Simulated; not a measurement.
# KLuSe2, r2SCAN: a self-consistent calculation at fixed positions

Program: an electronic-structure code (development build), plane waves with its own PAW datasets. The cell is a known structure type with other elements put in, then strained and with its atoms displaced. It was generated, and needn't be a real material.

## Input

Lengths are in Å, energies in eV and positions fractional. Keys for the starting density, mixing and convergence are left out.

```yaml
crystal:
  lattice:
    - [2.14749, 3.531733, -0.110511]
    - [-2.058763, 3.480507, 0.054766]
    - [-2.392507, 1.083859, 7.673097]
  atoms:
    - { symbol: K, position: [0.508124, 0.942522, 0.511406] }
    - { symbol: Lu, position: [0.978124, 0.037364, 0.984906] }
    - { symbol: Se, position: [0.263396, 0.477705, 0.7916] }
    - { symbol: Se, position: [0.676284, 0.543214, 0.200128] }
kpoints:
  mp_grid: { grid: [5, 5, 3], shift: [0.5, 0.5, 0.0] }
magnetization:
  spin_polarized: false
scf:
  occupations: { method: fermi_dirac, width: 0.0231 }
  lower_state_search: "off"
hamiltonian:
  pseudopotentials: { kind: paw }
  xc: r2scan
basis:
  ecutwfc: 500
```

## Result

- Free energy: -27250.0497 eV per cell, -6812.5124 eV per atom (its zero depends on the PAW datasets)
- Energy extrapolated to zero smearing: -27250.0497 eV per cell
- Valence electrons: 66
- k-points at the start of the run: 38
- Spin: not polarised

Electrons near each atom are the smooth valence density's integral over a sphere (radii in Å: K 1.40, Lu 1.40, Se 1.40). The spheres may overlap, only waves up to 11 Å⁻¹ are summed, and the values aren't ionic charges.

| Atom | Electrons |
|---|---|
| K 1 | 7.86 |
| Lu 2 | 22.77 |
| Se 3 | 15.23 |
| Se 4 | 15.14 |

Long-wave Fourier components of the smooth valence density, as its integral over the cell times exp(-iG·r), in electrons:

| h k l | d, Å | Re | Im |
|---|---|---|---|
| 0 0 1 | 7.581 | 23.6 | 2.93 |
| 0 0 2 | 3.791 | 3.80 | 1.66 |
| 0 1 1 | 3.552 | 11.0 | -4.20 |
| 1 0 0 | 3.551 | 6.26 | 1.60 |
| 1 0 -1 | 3.544 | 0.45 | -3.04 |
| 1 1 0 | 3.472 | 14.6 | -3.33 |
| 0 1 0 | 3.343 | -0.06 | -0.76 |
| 1 1 1 | 3.336 | 1.82 | -2.03 |
| 0 1 2 | 3.103 | 43.5 | 0.05 |
| 1 1 -1 | 3.003 | 42.9 | 0.69 |
| 1 0 1 | 2.964 | 39.5 | 7.24 |
| 1 0 -2 | 2.953 | 5.64 | -2.23 |
| 1 1 2 | 2.757 | -0.51 | -1.47 |
| 0 1 -1 | 2.727 | 1.47 | -6.28 |

This state isn't known to be the ground state.
